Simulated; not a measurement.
# SbRhMn, r2SCAN: a self-consistent calculation at fixed positions

Program: an electronic-structure code (development build), plane waves with its own PAW datasets. The cell is strained, with displaced atoms. It was generated, and needn't be a real material.

## Input

Lengths are in Å, energies in eV and positions fractional. Keys for the starting density, mixing and convergence are left out.

```yaml
crystal:
  lattice:
    - [-0.041506, 2.961292, 2.988895]
    - [3.032037, -0.05369, 3.001078]
    - [3.036471, 2.977909, -0.058124]
  atoms:
    - { symbol: Sb, position: [0.984149, 0.971818, 0.065562] }
    - { symbol: Rh, position: [0.319651, 0.272077, 0.220778] }
    - { symbol: Mn, position: [0.47038, 0.543122, 0.485254] }
kpoints:
  mp_grid: { grid: [5, 5, 5], shift: [0.5, 0.5, 0.0] }
magnetization:
  spin_polarized: false
scf:
  occupations: { method: cold, width: 0.0239 }
  lower_state_search: "off"
hamiltonian:
  pseudopotentials: { kind: paw }
  xc: r2scan
basis:
  ecutwfc: 500
```

## Result

- Free energy: -16816.3760 eV per cell, -5605.4587 eV per atom (its zero depends on the PAW datasets)
- Energy extrapolated to zero smearing: -16816.3761 eV per cell
- Valence electrons: 47
- k-points at the start of the run: 63
- Spin: not polarised

Electrons near each atom are the smooth valence density's integral over a sphere (radii in Å: Sb 1.40, Rh 1.40, Mn 1.40). The spheres may overlap, only waves up to 11 Å⁻¹ are summed, and the values aren't ionic charges.

| Atom | Electrons |
|---|---|
| Sb 1 | 13.39 |
| Rh 2 | 16.70 |
| Mn 3 | 14.46 |

Long-wave Fourier components of the smooth valence density, as its integral over the cell times exp(-iG·r), in electrons:

| h k l | d, Å | Re | Im |
|---|---|---|---|
| 0 0 1 | 3.523 | 0.09 | -17.0 |
| 0 1 0 | 3.517 | -2.79 | -7.14 |
| 1 0 0 | 3.497 | -6.37 | -12.0 |
| 1 1 1 | 3.434 | 3.07 | 9.55 |
| 0 1 1 | 3.055 | 8.19 | -4.46 |
| 1 1 0 | 3.023 | 9.94 | 7.45 |
| 1 0 1 | 2.996 | 8.00 | 2.90 |
| 1 0 -1 | 2.165 | 19.7 | -0.43 |
| 0 1 -1 | 2.153 | 19.8 | -1.68 |
| 1 -1 0 | 2.152 | 20.5 | 0.88 |
| 1 2 1 | 2.132 | 20.3 | -5.54 |
| 1 1 2 | 2.126 | 20.4 | -3.98 |
| 2 1 1 | 2.103 | 18.7 | -3.97 |
| 1 -1 -1 | 1.847 | 1.26 | 4.34 |

This state isn't known to be the ground state.
